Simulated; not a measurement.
# Cr2Br2, PBE: a self-consistent calculation at fixed positions

Program: an electronic-structure code (development build), plane waves with its own PAW datasets. The cell is a known structure type with other elements put in, then strained and with its atoms displaced. It was generated, and needn't be a real material.

## Input

Lengths are in Å, energies in eV and positions fractional. Keys for the starting density, mixing and convergence are left out.

```yaml
crystal:
  lattice:
    - [3.759578, -0.05608, -0.049631]
    - [-1.928356, 3.240658, 0.060756]
    - [-0.080506, 0.067318, 6.117649]
  atoms:
    - { symbol: Cr, position: [0.353234, 0.65393, 0.024799] }
    - { symbol: Cr, position: [0.650038, 0.361079, 0.501278] }
    - { symbol: Br, position: [0.335241, 0.654439, 0.37904] }
    - { symbol: Br, position: [0.595808, 0.262961, 0.906783] }
kpoints:
  mp_grid: { grid: [6, 6, 3], shift: [0.5, 0.0, 0.5] }
magnetization:
  spin_polarized: false
scf:
  occupations: { method: fermi_dirac }
  lower_state_search: "off"
hamiltonian:
  pseudopotentials: { kind: paw }
  xc: pbe
basis:
  ecutwfc: 420
```

## Result

- Free energy: -12316.5904 eV per cell, -3079.1476 eV per atom (its zero depends on the PAW datasets)
- Energy extrapolated to zero smearing: -12316.4841 eV per cell
- Valence electrons: 42
- k-points at the start of the run: 54
- Spin: not polarised

Electrons near each atom are the smooth valence density's integral over a sphere (radii in Å: Cr 1.40, Br 1.40). The spheres may overlap, only waves up to 11 Å⁻¹ are summed, and the values aren't ionic charges.

| Atom | Electrons |
|---|---|
| Cr 1 | 14.16 |
| Cr 2 | 13.79 |
| Br 3 | 6.80 |
| Br 4 | 6.67 |

Long-wave Fourier components of the smooth valence density, as its integral over the cell times exp(-iG·r), in electrons:

| h k l | d, Å | Re | Im |
|---|---|---|---|
| 0 0 1 | 6.115 | 0.46 | -2.62 |
| 1 -1 0 | 3.286 | -8.50 | -0.07 |
| 0 1 0 | 3.211 | -13.9 | 0.07 |
| 1 0 0 | 3.202 | -15.9 | -0.82 |
| 0 0 2 | 3.058 | 20.0 | 2.45 |
| 1 -1 -1 | 2.936 | -5.39 | 13.6 |
| 0 1 1 | 2.869 | 5.76 | 12.5 |
| 1 -1 1 | 2.855 | 3.27 | 14.4 |
| 1 0 -1 | 2.850 | 2.56 | -12.4 |
| 1 0 1 | 2.824 | -4.32 | -11.2 |
| 0 1 -1 | 2.818 | -2.35 | 9.18 |
| 1 -1 -2 | 2.277 | -6.39 | -0.50 |
| 0 1 2 | 2.239 | -6.99 | 0.25 |
| 1 0 -2 | 2.224 | -7.83 | 0.74 |

This state isn't known to be the ground state.
